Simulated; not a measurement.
# Br4Cu4Se4Hg4, r2SCAN: a self-consistent calculation at fixed positions

Program: an electronic-structure code (development build), plane waves with its own PAW datasets. The cell is strained, with displaced atoms. It was generated, and needn't be a real material.

## Input

Lengths are in Å, energies in eV and positions fractional. Keys for the starting density, mixing and convergence are left out.

```yaml
crystal:
  lattice:
    - [10.470025, -0.003058, 0.053268]
    - [-0.001293, 4.427868, 0.109992]
    - [0.048333, 0.236105, 8.848749]
  atoms:
    - { symbol: Br, position: [0.250489, 0.008211, 0.467495] }
    - { symbol: Br, position: [0.74587, 0.99113, 0.519316] }
    - { symbol: Cu, position: [0.084132, 0.017811, 0.211334] }
    - { symbol: Cu, position: [0.412287, 0.980003, 0.225525] }
    - { symbol: Cu, position: [0.587057, 0.00196, 0.772934] }
    - { symbol: Cu, position: [0.917991, 0.991209, 0.782855] }
    - { symbol: Br, position: [0.250818, 0.043501, 0.017314] }
    - { symbol: Br, position: [0.755966, 0.973585, 0.981429] }
    - { symbol: Se, position: [0.020892, 0.484311, 0.780091] }
    - { symbol: Se, position: [0.492613, 0.499342, 0.777853] }
    - { symbol: Se, position: [0.52066, 0.487987, 0.228951] }
    - { symbol: Se, position: [0.989001, 0.473345, 0.231159] }
    - { symbol: Hg, position: [0.245244, 0.503945, 0.786528] }
    - { symbol: Hg, position: [0.761602, 0.494216, 0.231222] }
    - { symbol: Hg, position: [0.988687, 0.461796, 0.500142] }
    - { symbol: Hg, position: [0.502179, 0.515228, 0.471367] }
kpoints:
  mp_grid: { grid: [2, 4, 2], shift: [0.0, 0.5, 0.0] }
magnetization:
  spin_polarized: false
scf:
  occupations: { method: fermi_dirac }
  lower_state_search: "off"
hamiltonian:
  pseudopotentials: { kind: paw }
  xc: r2scan
basis:
  ecutwfc: 500
```

## Result

- Free energy: -114923.9189 eV per cell, -7182.7449 eV per atom (its zero depends on the PAW datasets)
- Energy extrapolated to zero smearing: -114923.9185 eV per cell
- Valence electrons: 248
- k-points at the start of the run: 8
- Spin: not polarised

Electrons near each atom are the smooth valence density's integral over a sphere (radii in Å: Br 1.40, Cu 1.40, Se 1.40, Hg 1.40). The spheres may overlap, only waves up to 11 Å⁻¹ are summed, and the values aren't ionic charges.

| Atom | Electrons |
|---|---|
| Br 1 | 6.06 |
| Br 2 | 6.05 |
| Cu 3 | 18.45 |
| Cu 4 | 18.34 |
| Cu 5 | 18.35 |
| Cu 6 | 18.37 |
| Br 7 | 6.17 |
| Br 8 | 6.13 |
| Se 9 | 15.25 |
| Se 10 | 15.06 |
| Se 11 | 15.48 |
| Se 12 | 15.35 |
| Hg 13 | 18.63 |
| Hg 14 | 18.63 |
| Hg 15 | 18.65 |
| Hg 16 | 18.78 |

Long-wave Fourier components of the smooth valence density, as its integral over the cell times exp(-iG·r), in electrons:

| h k l | d, Å | Re | Im |
|---|---|---|---|
| 1 0 0 | 10.470 | 2.39 | 1.61 |
| 0 0 1 | 8.840 | -7.76 | -4.20 |
| 1 0 1 | 6.790 | 4.44 | -1.73 |
| 1 0 -1 | 6.719 | 1.08 | -6.43 |
| 2 0 0 | 5.235 | 66.2 | -0.56 |
| 2 0 1 | 4.525 | -17.9 | -4.06 |
| 2 0 -1 | 4.484 | -27.8 | -0.34 |
| 0 1 0 | 4.423 | -30.1 | -6.49 |
| 0 0 2 | 4.420 | -92.5 | 11.1 |
| 1 0 2 | 4.087 | 1.12 | -5.42 |
| 1 -1 0 | 4.076 | 0.80 | 8.27 |
| 1 1 0 | 4.073 | -1.74 | -11.3 |
| 1 0 -2 | 4.057 | 0.31 | 5.33 |
| 0 1 1 | 4.040 | 25.2 | 4.20 |

This state isn't known to be the ground state.
